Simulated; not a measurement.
# Cd2O2Cl2H2, r2SCAN: a self-consistent calculation at fixed positions

Program: an electronic-structure code (development build), plane waves with its own PAW datasets. The cell is disordered. It was generated, and needn't be a real material.

## Input

Lengths are in Å, energies in eV and positions fractional. Keys for the starting density, mixing and convergence are left out.

```yaml
crystal:
  lattice:
    - [4.91291, -0.505761, -0.586888]
    - [-0.110544, 5.163287, 0.359057]
    - [-1.259656, -0.253381, 5.008871]
  atoms:
    - { symbol: Cd, position: [0.595818, 0.876134, 0.414322] }
    - { symbol: Cd, position: [0.213037, 0.31633, 0.449055] }
    - { symbol: O, position: [0.770724, 0.41601, 0.569035] }
    - { symbol: O, position: [0.128447, 0.796051, 0.532961] }
    - { symbol: Cl, position: [0.174192, 0.582064, 0.941489] }
    - { symbol: Cl, position: [0.875088, 0.937337, 0.010124] }
    - { symbol: H, position: [0.60367, 0.386956, 0.074358] }
    - { symbol: H, position: [0.151195, 0.031112, 0.795638] }
kpoints:
  mp_grid: { grid: [4, 4, 4], shift: [0.5, 0.5, 0.0] }
magnetization:
  spin_polarized: false
scf:
  occupations: { method: fermi_dirac, width: 0.0738 }
  lower_state_search: "off"
hamiltonian:
  pseudopotentials: { kind: paw }
  xc: r2scan
basis:
  ecutwfc: 500
```

## Result

- Free energy: -19863.9750 eV per cell, -2482.9969 eV per atom (its zero depends on the PAW datasets)
- Energy extrapolated to zero smearing: -19863.9591 eV per cell
- Valence electrons: 68
- k-points at the start of the run: 32
- Spin: not polarised

Electrons near each atom are the smooth valence density's integral over a sphere (radii in Å: Cd 1.40, O 0.95, Cl 1.28, H 0.66). The spheres may overlap, only waves up to 11 Å⁻¹ are summed, and the values aren't ionic charges.

| Atom | Electrons |
|---|---|
| Cd 1 | 18.37 |
| Cd 2 | 18.39 |
| O 3 | 5.36 |
| O 4 | 5.40 |
| Cl 5 | 6.10 |
| Cl 6 | 6.15 |
| H 7 | 0.40 |
| H 8 | 0.42 |

Long-wave Fourier components of the smooth valence density, as its integral over the cell times exp(-iG·r), in electrons:

| h k l | d, Å | Re | Im |
|---|---|---|---|
| 0 1 0 | 5.131 | 2.49 | 3.01 |
| 0 0 1 | 4.843 | -29.2 | -8.52 |
| 1 0 0 | 4.619 | 0.47 | -6.26 |
| 1 0 -1 | 4.144 | 7.93 | -2.16 |
| 1 -1 0 | 3.681 | 4.65 | 18.6 |
| 0 1 -1 | 3.565 | -1.18 | 10.4 |
| 0 1 1 | 3.481 | -0.26 | -0.94 |
| 1 -1 -1 | 3.389 | -14.5 | -4.80 |
| 1 1 0 | 3.229 | -19.1 | 4.76 |
| 1 1 -1 | 3.082 | 20.5 | -4.58 |
| 1 0 1 | 2.877 | 6.69 | 10.8 |
| 1 -1 1 | 2.619 | 7.51 | -12.9 |
| 0 2 0 | 2.566 | -5.54 | 26.4 |
| 1 0 -2 | 2.541 | -2.23 | 1.90 |

This state isn't known to be the ground state.
